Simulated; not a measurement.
# CZr, r2SCAN: a self-consistent calculation at fixed positions

Program: an electronic-structure code (development build), plane waves with its own PAW datasets. The cell matches entry 1562921 of the Crystallography Open Database, at 1.046 times its volume per atom.

## Input

Lengths are in Å, energies in eV and positions fractional. Keys for the starting density, mixing and convergence are left out.

```yaml
crystal:
  lattice:
    - [0.0, 2.385379, 2.385379]
    - [2.385379, 0.0, 2.385379]
    - [2.385379, 2.385379, 0.0]
  atoms:
    - { symbol: C, position: [0.0, 0.0, 0.0] }
    - { symbol: Zr, position: [0.5, 0.5, 0.5] }
kpoints:
  mp_grid: { grid: [6, 6, 6], shift: [0.0, 0.0, 0.0] }
magnetization:
  spin_polarized: false
scf:
  occupations: { method: fermi_dirac }
  lower_state_search: "off"
hamiltonian:
  pseudopotentials: { kind: paw }
  xc: r2scan
basis:
  ecutwfc: 500
```

## Result

- Free energy: -4448.6816 eV per cell, -2224.3408 eV per atom (its zero depends on the PAW datasets)
- Energy extrapolated to zero smearing: -4448.6756 eV per cell
- Valence electrons: 16
- k-points at the start of the run: 16
- Spin: not polarised

Electrons near each atom are the smooth valence density's integral over a sphere (radii in Å: C 1.06, Zr 1.40). The spheres may overlap, only waves up to 11 Å⁻¹ are summed, and the values aren't ionic charges.

| Atom | Electrons |
|---|---|
| C 1 | 3.81 |
| Zr 2 | 10.13 |

Long-wave Fourier components of the smooth valence density, as its integral over the cell times exp(-iG·r), in electrons:

| h k l | d, Å | Re | Im |
|---|---|---|---|
| 0 0 1 | 2.754 | -3.09 | 0.00 |
| 0 1 0 | 2.754 | -3.09 | 0.00 |
| 1 0 0 | 2.754 | -3.09 | 0.00 |
| 1 1 1 | 2.754 | -3.09 | 0.00 |
| 0 1 1 | 2.385 | 6.10 | 0.00 |
| 1 0 1 | 2.385 | 6.10 | 0.00 |
| 1 1 0 | 2.385 | 6.10 | 0.00 |
| 0 1 -1 | 1.687 | 2.76 | 0.00 |
| 1 0 -1 | 1.687 | 2.76 | 0.00 |
| 1 1 2 | 1.687 | 2.76 | 0.00 |
| 1 2 1 | 1.687 | 2.76 | 0.00 |
| 1 -1 0 | 1.687 | 2.76 | 0.00 |
| 2 1 1 | 1.687 | 2.76 | 0.00 |
| 0 1 2 | 1.438 | -0.92 | 0.00 |

This state isn't known to be the ground state.
